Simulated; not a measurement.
# BaThO3, PBE: a self-consistent calculation at fixed positions

Program: an electronic-structure code (development build), plane waves with its own PAW datasets. The cell matches entry 1010407 of the Crystallography Open Database, at 1.018 times its volume per atom.

## Input

Lengths are in Å, energies in eV and positions fractional. Keys for the starting density, mixing and convergence are left out.

```yaml
crystal:
  lattice:
    - [4.507195, 0.0, 0.0]
    - [0.0, 4.507195, 0.0]
    - [0.0, 0.0, 4.507195]
  atoms:
    - { symbol: Ba, position: [0.0, 0.0, 0.0] }
    - { symbol: Th, position: [0.5, 0.5, 0.5] }
    - { symbol: O, position: [0.5, 0.5, 0.0] }
    - { symbol: O, position: [0.0, 0.5, 0.5] }
    - { symbol: O, position: [0.5, 0.0, 0.5] }
kpoints:
  mp_grid: { grid: [4, 4, 4], shift: [0.0, 0.0, 0.0] }
magnetization:
  spin_polarized: false
scf:
  occupations: { method: fermi_dirac, width: 0.0629 }
  lower_state_search: "off"
hamiltonian:
  pseudopotentials: { kind: paw }
  xc: pbe
basis:
  ecutwfc: 420
```

## Result

- Free energy: -20894.3031 eV per cell, -4178.8606 eV per atom (its zero depends on the PAW datasets)
- Energy extrapolated to zero smearing: -20894.3031 eV per cell
- Valence electrons: 40
- k-points at the start of the run: 10
- Spin: not polarised

Electrons near each atom are the smooth valence density's integral over a sphere (radii in Å: Ba 1.40, Th 1.40, O 0.95). The spheres may overlap, only waves up to 11 Å⁻¹ are summed, and the values aren't ionic charges.

| Atom | Electrons |
|---|---|
| Ba 1 | 7.30 |
| Th 2 | 8.96 |
| O 3 | 5.71 |
| O 4 | 5.71 |
| O 5 | 5.71 |

Long-wave Fourier components of the smooth valence density, as the integral over the cell of the density times exp(-iG·r), in electrons:

| h k l | d, Å | Re | Im |
|---|---|---|---|
| 0 0 1 | 4.507 | -6.67 | 0.00 |
| 0 1 0 | 4.507 | -6.67 | 0.00 |
| 1 0 0 | 4.507 | -6.67 | 0.00 |
| 0 1 1 | 3.187 | 3.48 | 0.00 |
| 0 1 -1 | 3.187 | 3.48 | 0.00 |
| 1 0 1 | 3.187 | 3.48 | 0.00 |
| 1 0 -1 | 3.187 | 3.48 | 0.00 |
| 1 1 0 | 3.187 | 3.48 | 0.00 |
| 1 -1 0 | 3.187 | 3.48 | 0.00 |
| 1 1 1 | 2.602 | 12.0 | 0.00 |
| 1 1 -1 | 2.602 | 12.0 | 0.00 |
| 1 -1 1 | 2.602 | 12.0 | 0.00 |
| 1 -1 -1 | 2.602 | 12.0 | 0.00 |
| 0 0 2 | 2.254 | 14.2 | 0.00 |

This state isn't known to be the ground state.
